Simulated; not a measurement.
# In5HoCo, PBE: a self-consistent calculation at fixed positions

Program: an electronic-structure code (development build), plane waves with its own PAW datasets. The cell is a crystal's, with a point defect. It was generated, and needn't be a real material.

## Input

Lengths are in Å, energies in eV and positions fractional. Keys for the starting density, mixing and convergence are left out.

```yaml
crystal:
  lattice:
    - [4.423985, -0.022458, 0.012371]
    - [-0.022458, 4.535009, -0.045386]
    - [0.020163, -0.073973, 7.334335]
  atoms:
    - { symbol: In, position: [0.018188, 0.496658, 0.298761] }
    - { symbol: In, position: [0.505239, 0.996955, 0.29382] }
    - { symbol: In, position: [0.978467, 0.517541, 0.706527] }
    - { symbol: Ho, position: [0.482535, 0.010473, 0.676196] }
    - { symbol: Co, position: [0.01155, 0.012579, 0.488914] }
    - { symbol: In, position: [0.477577, 0.497697, 0.993909] }
    - { symbol: In, position: [0.970302, 0.949193, 0.005472] }
kpoints:
  mp_grid: { grid: [4, 4, 3], shift: [0.0, 0.0, 0.0] }
magnetization:
  spin_polarized: false
scf:
  occupations: { method: fermi_dirac }
  lower_state_search: "off"
hamiltonian:
  pseudopotentials: { kind: paw }
  xc: pbe
basis:
  ecutwfc: 420
```

## Result

- Free energy: -44431.9368 eV per cell, -6347.4195 eV per atom (its zero depends on the PAW datasets)
- Energy extrapolated to zero smearing: -44431.5706 eV per cell
- Valence electrons: 103
- k-points at the start of the run: 26
- Spin: not polarised

Electrons near each atom are the smooth valence density's integral over a sphere (radii in Å: In 1.40, Ho 1.40, Co 1.39). The spheres may overlap, only waves up to 11 Å⁻¹ are summed, and the values aren't ionic charges.

| Atom | Electrons |
|---|---|
| In 1 | 11.56 |
| In 2 | 11.63 |
| In 3 | 11.61 |
| Ho 4 | 19.19 |
| Co 5 | 16.83 |
| In 6 | 11.57 |
| In 7 | 11.55 |

Long-wave Fourier components of the smooth valence density, as its integral over the cell times exp(-iG·r), in electrons:

| h k l | d, Å | Re | Im |
|---|---|---|---|
| 0 0 1 | 7.333 | -11.2 | 5.01 |
| 0 1 0 | 4.534 | 21.3 | 1.76 |
| 1 0 0 | 4.424 | 7.75 | -1.93 |
| 0 1 -1 | 3.892 | -18.9 | 0.42 |
| 0 1 1 | 3.822 | -18.8 | 7.64 |
| 1 0 1 | 3.797 | -10.1 | -4.62 |
| 1 0 -1 | 3.779 | -9.47 | 8.78 |
| 0 0 2 | 3.667 | -0.13 | -5.18 |
| 1 -1 0 | 3.182 | -8.62 | -2.88 |
| 1 1 0 | 3.151 | -10.1 | 3.10 |
| 1 -1 1 | 2.939 | 19.4 | -4.40 |
| 1 1 -1 | 2.905 | 12.1 | 12.3 |
| 1 -1 -1 | 2.900 | 9.03 | 6.38 |
| 1 1 1 | 2.884 | 14.8 | 0.95 |

This state isn't known to be the ground state.
